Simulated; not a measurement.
# ReO6YCa2, a composed functional: a self-consistent calculation at fixed positions

Program: an electronic-structure code (development build), plane waves with its own PAW datasets. The cell is a known structure type with other elements put in, then strained and with its atoms displaced. It was generated, and needn't be a real material.

## Input

Lengths are in Å, energies in eV and positions fractional. Keys for the starting density, mixing and convergence are left out.

```yaml
crystal:
  lattice:
    - [-0.127202, 3.959721, 4.051043]
    - [4.170435, -0.06446, 3.9883]
    - [4.17145, 3.897993, -0.065475]
  atoms:
    - { symbol: Re, position: [0.99692, 0.00455, 0.002212] }
    - { symbol: O, position: [0.750897, 0.248044, 0.243249] }
    - { symbol: O, position: [0.251853, 0.750731, 0.246802] }
    - { symbol: O, position: [0.236563, 0.759238, 0.760839] }
    - { symbol: O, position: [0.747577, 0.251109, 0.746653] }
    - { symbol: O, position: [0.251861, 0.242688, 0.74572] }
    - { symbol: O, position: [0.744423, 0.754484, 0.257783] }
    - { symbol: "Y", position: [0.505942, 0.494519, 0.499198] }
    - { symbol: Ca, position: [0.249509, 0.249585, 0.254404] }
    - { symbol: Ca, position: [0.746415, 0.746533, 0.749533] }
kpoints:
  mp_grid: { grid: [4, 4, 4], shift: [0.0, 0.5, 0.5] }
magnetization:
  spin_polarized: false
scf:
  occupations: { method: fermi_dirac, width: 0.0141 }
  lower_state_search: "off"
hamiltonian:
  pseudopotentials: { kind: paw }
  xc:
    exchange: { pbe: { weight: 1.0, kappa: 1.169, mu: 0.2523 } }
    correlation: { pbe: { weight: 1.0, beta: 0.0585 } }
basis:
  ecutwfc: 420
```

## Result

- Free energy: -21906.4131 eV per cell, -2190.6413 eV per atom (its zero depends on the PAW datasets)
- Energy extrapolated to zero smearing: -21906.4100 eV per cell
- Valence electrons: 82
- k-points at the start of the run: 32
- Spin: not polarised

Electrons near each atom are the smooth valence density's integral over a sphere (radii in Å: Re 1.40, O 0.95, Y 1.40, Ca 1.40). The spheres may overlap, only waves up to 11 Å⁻¹ are summed, and the values aren't ionic charges.

| Atom | Electrons |
|---|---|
| Re 1 | 13.99 |
| O 2 | 5.70 |
| O 3 | 5.77 |
| O 4 | 5.67 |
| O 5 | 5.79 |
| O 6 | 5.74 |
| O 7 | 5.74 |
| Y 8 | 10.00 |
| Ca 9 | 8.25 |
| Ca 10 | 8.25 |

Long-wave Fourier components of the smooth valence density, as its integral over the cell times exp(-iG·r), in electrons:

| h k l | d, Å | Re | Im |
|---|---|---|---|
| 1 0 0 | 4.802 | 3.36 | 0.52 |
| 0 1 0 | 4.710 | 4.03 | -0.57 |
| 0 0 1 | 4.708 | 3.34 | -0.19 |
| 1 1 1 | 4.612 | 4.79 | -0.24 |
| 0 1 1 | 4.231 | 14.5 | 0.35 |
| 1 1 0 | 4.051 | 14.2 | -0.55 |
| 1 0 1 | 3.960 | 14.1 | -0.12 |
| 1 0 -1 | 2.973 | 15.4 | -0.53 |
| 1 -1 0 | 2.937 | 15.1 | -0.59 |
| 1 2 1 | 2.882 | 14.8 | 0.16 |
| 1 1 2 | 2.848 | 14.5 | -0.51 |
| 0 1 -1 | 2.834 | 14.5 | 0.27 |
| 2 1 1 | 2.830 | 14.4 | 0.10 |
| 1 -1 -1 | 2.570 | 0.16 | 0.68 |

This state isn't known to be the ground state.
